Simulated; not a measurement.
# F6ZnSn, PBE: a self-consistent calculation at fixed positions

Program: an electronic-structure code (development build), plane waves with its own PAW datasets. The cell is a known structure type with other elements put in, then strained and with its atoms displaced. It was generated, and needn't be a real material.

## Input

Lengths are in Å, energies in eV and positions fractional. Keys for the starting density, mixing and convergence are left out.

```yaml
crystal:
  lattice:
    - [5.479357, 0.010849, 0.037612]
    - [-2.730283, 4.521985, -0.119424]
    - [0.027519, -3.122626, 4.863367]
  atoms:
    - { symbol: F, position: [0.419261, 0.21042, 0.278756] }
    - { symbol: F, position: [0.007678, 0.43699, 0.265815] }
    - { symbol: F, position: [0.876048, 0.811779, 0.255646] }
    - { symbol: F, position: [0.597981, 0.745513, 0.757315] }
    - { symbol: F, position: [0.989637, 0.595973, 0.765929] }
    - { symbol: F, position: [0.215314, 0.164751, 0.736579] }
    - { symbol: Zn, position: [0.54298, 0.018162, 0.532416] }
    - { symbol: Sn, position: [0.999798, 0.017663, 0.009498] }
kpoints:
  mp_grid: { grid: [4, 5, 4], shift: [0.0, 0.5, 0.0] }
magnetization:
  spin_polarized: false
scf:
  occupations: { method: fermi_dirac }
  lower_state_search: "off"
hamiltonian:
  pseudopotentials: { kind: paw }
  xc: pbe
basis:
  ecutwfc: 420
```

## Result

- Free energy: -14192.4210 eV per cell, -1774.0526 eV per atom (its zero depends on the PAW datasets)
- Energy extrapolated to zero smearing: -14192.4209 eV per cell
- Valence electrons: 68
- k-points at the start of the run: 42
- Spin: not polarised

Electrons near each atom are the smooth valence density's integral over a sphere (radii in Å: F 0.96, Zn 1.40, Sn 1.40). The spheres may overlap, only waves up to 11 Å⁻¹ are summed, and the values aren't ionic charges.

| Atom | Electrons |
|---|---|
| F 1 | 6.62 |
| F 2 | 6.67 |
| F 3 | 6.63 |
| F 4 | 6.68 |
| F 5 | 6.70 |
| F 6 | 6.62 |
| Zn 7 | 10.37 |
| Sn 8 | 12.59 |

Long-wave Fourier components of the smooth valence density, as the integral over the cell of the density times exp(-iG·r), in electrons:

| h k l | d, Å | Re | Im |
|---|---|---|---|
| 0 0 1 | 4.792 | -0.73 | 1.40 |
| 1 0 0 | 4.450 | 8.74 | 1.51 |
| 1 -1 0 | 4.403 | 7.23 | -4.19 |
| 0 1 -1 | 4.371 | 7.05 | 1.20 |
| 1 -1 1 | 3.984 | 12.6 | 1.14 |
| 1 0 -1 | 3.951 | 16.1 | 3.86 |
| 0 1 0 | 3.755 | 14.4 | -0.40 |
| 0 1 -2 | 2.877 | 18.8 | 2.30 |
| 1 0 1 | 2.840 | 17.9 | -5.55 |
| 1 -1 -1 | 2.803 | 19.0 | -0.13 |
| 2 -1 0 | 2.740 | 1.98 | -4.47 |
| 1 1 -1 | 2.647 | 4.14 | -1.26 |
| 1 -2 1 | 2.637 | -0.37 | 0.90 |
| 1 -1 2 | 2.489 | -3.29 | 7.49 |

This state isn't known to be the ground state.
